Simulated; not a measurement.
# P4In, BLYP: a self-consistent calculation at fixed positions

Program: an electronic-structure code (development build), plane waves with its own PAW datasets. The cell is a crystal's, with a point defect. It was generated, and needn't be a real material.

## Input

Lengths are in Å, energies in eV and positions fractional. Keys for the starting density, mixing and convergence are left out.

```yaml
crystal:
  lattice:
    - [0.016103, 3.396495, 0.006086]
    - [4.370309, -1.676453, 0.06747]
    - [-0.753252, 1.682589, -6.893605]
  atoms:
    - { symbol: P, position: [0.622432, 0.814841, 0.601069] }
    - { symbol: P, position: [0.365828, 0.194864, 0.413172] }
    - { symbol: P, position: [0.151643, 0.219118, 0.971367] }
    - { symbol: P, position: [0.869328, 0.746499, 0.015831] }
    - { symbol: In, position: [0.166288, 0.60652, 0.294178] }
kpoints:
  mp_grid: { grid: [6, 4, 3], shift: [0.0, 0.5, 0.0] }
magnetization:
  spin_polarized: false
scf:
  occupations: { method: fermi_dirac, width: 0.0468 }
  lower_state_search: "off"
hamiltonian:
  pseudopotentials: { kind: paw }
  xc: blyp
basis:
  ecutwfc: 420
```

## Result

- Free energy: -8648.3088 eV per cell, -1729.6618 eV per atom (its zero depends on the PAW datasets)
- Energy extrapolated to zero smearing: -8648.2977 eV per cell
- Valence electrons: 33
- k-points at the start of the run: 36
- Spin: not polarised

Electrons near each atom are the smooth valence density's integral over a sphere (radii in Å: P 1.39, In 1.40). The spheres may overlap, only waves up to 11 Å⁻¹ are summed, and the values aren't ionic charges.

| Atom | Electrons |
|---|---|
| P 1 | 4.06 |
| P 2 | 4.29 |
| P 3 | 4.39 |
| P 4 | 4.51 |
| In 5 | 11.68 |

Long-wave Fourier components of the smooth valence density, as its integral over the cell times exp(-iG·r), in electrons:

| h k l | d, Å | Re | Im |
|---|---|---|---|
| 0 0 1 | 6.883 | -1.81 | -10.4 |
| 0 1 0 | 4.344 | -4.84 | 5.95 |
| 0 1 -1 | 3.902 | -2.65 | -8.34 |
| 0 1 1 | 3.482 | 4.19 | 5.38 |
| 0 0 2 | 3.442 | -1.13 | 4.62 |
| 1 0 0 | 3.126 | 3.72 | -7.02 |
| 1 -1 1 | 3.103 | 4.34 | 5.73 |
| 1 0 1 | 3.059 | -4.14 | -1.90 |
| 1 -1 0 | 3.046 | -2.67 | 2.34 |
| 0 1 -2 | 2.880 | 4.38 | -0.93 |
| 1 0 -1 | 2.672 | 8.57 | 4.95 |
| 1 -1 2 | 2.652 | 8.15 | -5.61 |
| 1 0 2 | 2.552 | 2.95 | 6.39 |
| 1 -1 -1 | 2.549 | 1.69 | -6.76 |

This state isn't known to be the ground state.
